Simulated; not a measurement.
# Sm4S4, r2SCAN: a self-consistent calculation at fixed positions

Program: an electronic-structure code (development build), plane waves with its own PAW datasets. The cell is a slab in vacuum. It was generated, and needn't be a real material.

## Input

Lengths are in Å, energies in eV and positions fractional. Keys for the starting density, mixing and convergence are left out.

```yaml
crystal:
  lattice:
    - [4.309812, 0.0, 0.0]
    - [2.120102, -3.747281, 0.0]
    - [0.0, 0.0, 26.203888]
  atoms:
    - { symbol: Sm, position: [0.276782, 0.222811, 0.098379], spin: 5.0 }
    - { symbol: Sm, position: [0.55987, 0.574313, 0.232845], spin: 5.0 }
    - { symbol: Sm, position: [0.889837, 0.91542, 0.368817], spin: 5.0 }
    - { symbol: Sm, position: [0.226412, 0.228222, 0.502137], spin: 5.0 }
    - { symbol: S, position: [0.592109, 0.58697, 0.03092] }
    - { symbol: S, position: [0.870809, 0.912762, 0.168387] }
    - { symbol: S, position: [0.230989, 0.227199, 0.300808] }
    - { symbol: S, position: [0.517831, 0.606152, 0.436282] }
kpoints:
  mp_grid: { grid: [5, 5, 1], shift: [0.0, 0.5, 0.0] }
magnetization:
  spin_polarized: true
scf:
  occupations: { method: fermi_dirac }
hamiltonian:
  pseudopotentials: { kind: paw }
  xc: r2scan
basis:
  ecutwfc: 500
```

## Result

- Free energy: -36671.6823 eV per cell, -4583.9603 eV per atom (its zero depends on the PAW datasets)
- Energy extrapolated to zero smearing: -36671.5343 eV per cell
- Valence electrons: 88
- k-points at the start of the run: 13
- Spin: collinear
- Total spin moment of the cell: about 24.0 μB

Electrons near each atom are the smooth valence density's integral over a sphere (radii in Å: Sm 1.40, S 1.32). The spheres may overlap, only waves up to 11 Å⁻¹ are summed, and the values aren't ionic charges. The spin moments are the program's own, from other spheres that don't overlap.

| Atom | Electrons | Spin moment, μB |
|---|---|---|
| Sm 1 | 13.53 | 5.44 |
| Sm 2 | 13.67 | 5.70 |
| Sm 3 | 13.69 | 5.76 |
| Sm 4 | 13.70 | 5.91 |
| S 5 | 5.11 | -0.28 |
| S 6 | 5.36 | -0.07 |
| S 7 | 5.34 | -0.06 |
| S 8 | 5.35 | -0.04 |

Long-wave Fourier components of the smooth valence density, as its integral over the cell times exp(-iG·r), in electrons:

| h k l | d, Å | Re | Im |
|---|---|---|---|
| 0 0 1 | 26.204 | -10.5 | -50.5 |
| 0 0 2 | 13.102 | 6.04 | -2.28 |
| 0 0 3 | 8.735 | -10.1 | -13.4 |
| 0 0 4 | 6.551 | 4.65 | -4.33 |
| 0 0 5 | 5.241 | -9.17 | -4.32 |
| 0 0 6 | 4.367 | -0.49 | -10.3 |
| 1 0 0 | 3.751 | -5.57 | -8.50 |
| 0 1 0 | 3.747 | 0.65 | -8.02 |
| 0 0 7 | 3.743 | -22.2 | 13.1 |
| 1 1 0 | 3.721 | -8.38 | -4.02 |
| 1 0 1 | 3.713 | -5.68 | 6.04 |
| 1 0 -1 | 3.713 | -10.3 | -2.37 |
| 0 1 1 | 3.709 | -3.92 | 0.86 |
| 0 1 -1 | 3.709 | -8.40 | 0.54 |

This state isn't known to be the ground state. An open f shell has many self-consistent states, and a run often ends in a higher one.
